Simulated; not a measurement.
# Tl2Ni4O4, HSE06: a self-consistent calculation at fixed positions

Program: an electronic-structure code (development build), plane waves with its own PAW datasets. The cell is a known structure type with other elements put in, then strained and with its atoms displaced. It was generated, and needn't be a real material.

## Input

Lengths are in Å, energies in eV and positions fractional. Keys for the starting density, mixing and convergence are left out.

```yaml
crystal:
  lattice:
    - [0.107913, 6.016361, -0.038433]
    - [5.293354, 0.098516, 0.097685]
    - [2.62139, 3.085901, -4.255401]
  atoms:
    - { symbol: Tl, position: [0.359869, 0.11507, 0.76969] }
    - { symbol: Tl, position: [0.658152, 0.914319, 0.197209] }
    - { symbol: Ni, position: [0.495368, 0.534553, 0.958922] }
    - { symbol: Ni, position: [0.021864, 0.535885, 0.980828] }
    - { symbol: O, position: [0.847645, 0.309723, 0.401076] }
    - { symbol: O, position: [0.28789, 0.292703, 0.379322] }
    - { symbol: O, position: [0.149654, 0.692126, 0.570818] }
    - { symbol: O, position: [0.740412, 0.703286, 0.588854] }
    - { symbol: Ni, position: [0.987781, 0.024417, 0.504674] }
    - { symbol: Ni, position: [0.996976, 0.500279, 0.502803] }
kpoints:
  mp_grid: { grid: [2, 2, 3], shift: [0, 0, 0] }
magnetization:
  spin_polarized: false
scf:
  occupations: { method: fermi_dirac, width: 0.0819 }
hamiltonian:
  pseudopotentials: { kind: paw }
  xc: hse06
basis:
  ecutwfc: 420
```

## Result

The hybrid ran on the mesh above. Its free energy and density were then corrected to a 4×4×4 mesh, by adding the change that a PBE run showed between the two meshes.

- Free energy: -48511.1529 eV per cell, -4851.1153 eV per atom (its zero depends on the PAW datasets)
- Valence electrons: 122
- k-points at the start of the run: 8
- Spin: not polarised

Electrons near each atom are the smooth valence density's integral over a sphere (radii in Å: Tl 1.40, Ni 1.38, O 0.95). The spheres may overlap, only waves up to 11 Å⁻¹ are summed, and the values aren't ionic charges.

| Atom | Electrons |
|---|---|
| Tl 1 | 11.23 |
| Tl 2 | 11.21 |
| Ni 3 | 18.68 |
| Ni 4 | 18.00 |
| O 5 | 5.86 |
| O 6 | 5.74 |
| O 7 | 5.83 |
| O 8 | 5.90 |
| Ni 9 | 18.50 |
| Ni 10 | 19.04 |

Long-wave Fourier components of the smooth valence density, as its integral over the cell times exp(-iG·r), in electrons:

| h k l | d, Å | Re | Im |
|---|---|---|---|
| 1 0 1 | 4.954 | -24.5 | -5.11 |
| 1 0 0 | 4.889 | 24.6 | -0.34 |
| 0 1 0 | 4.577 | -22.2 | 3.10 |
| 0 1 1 | 4.426 | -22.1 | 3.11 |
| 0 0 1 | 4.282 | -13.4 | 5.36 |
| 1 1 1 | 4.046 | 2.70 | 5.69 |
| 1 -1 0 | 3.900 | -0.69 | 4.32 |
| 2 0 1 | 3.006 | 0.56 | 0.38 |
| 1 1 0 | 2.969 | -15.4 | 3.60 |
| 1 -1 1 | 2.938 | 14.0 | 3.80 |
| 1 1 2 | 2.913 | 15.5 | 6.07 |
| 1 -1 -1 | 2.832 | -13.3 | -0.66 |
| 0 2 1 | 2.644 | 27.7 | -1.20 |
| 1 0 2 | 2.593 | 41.0 | -3.53 |

This state isn't known to be the ground state.
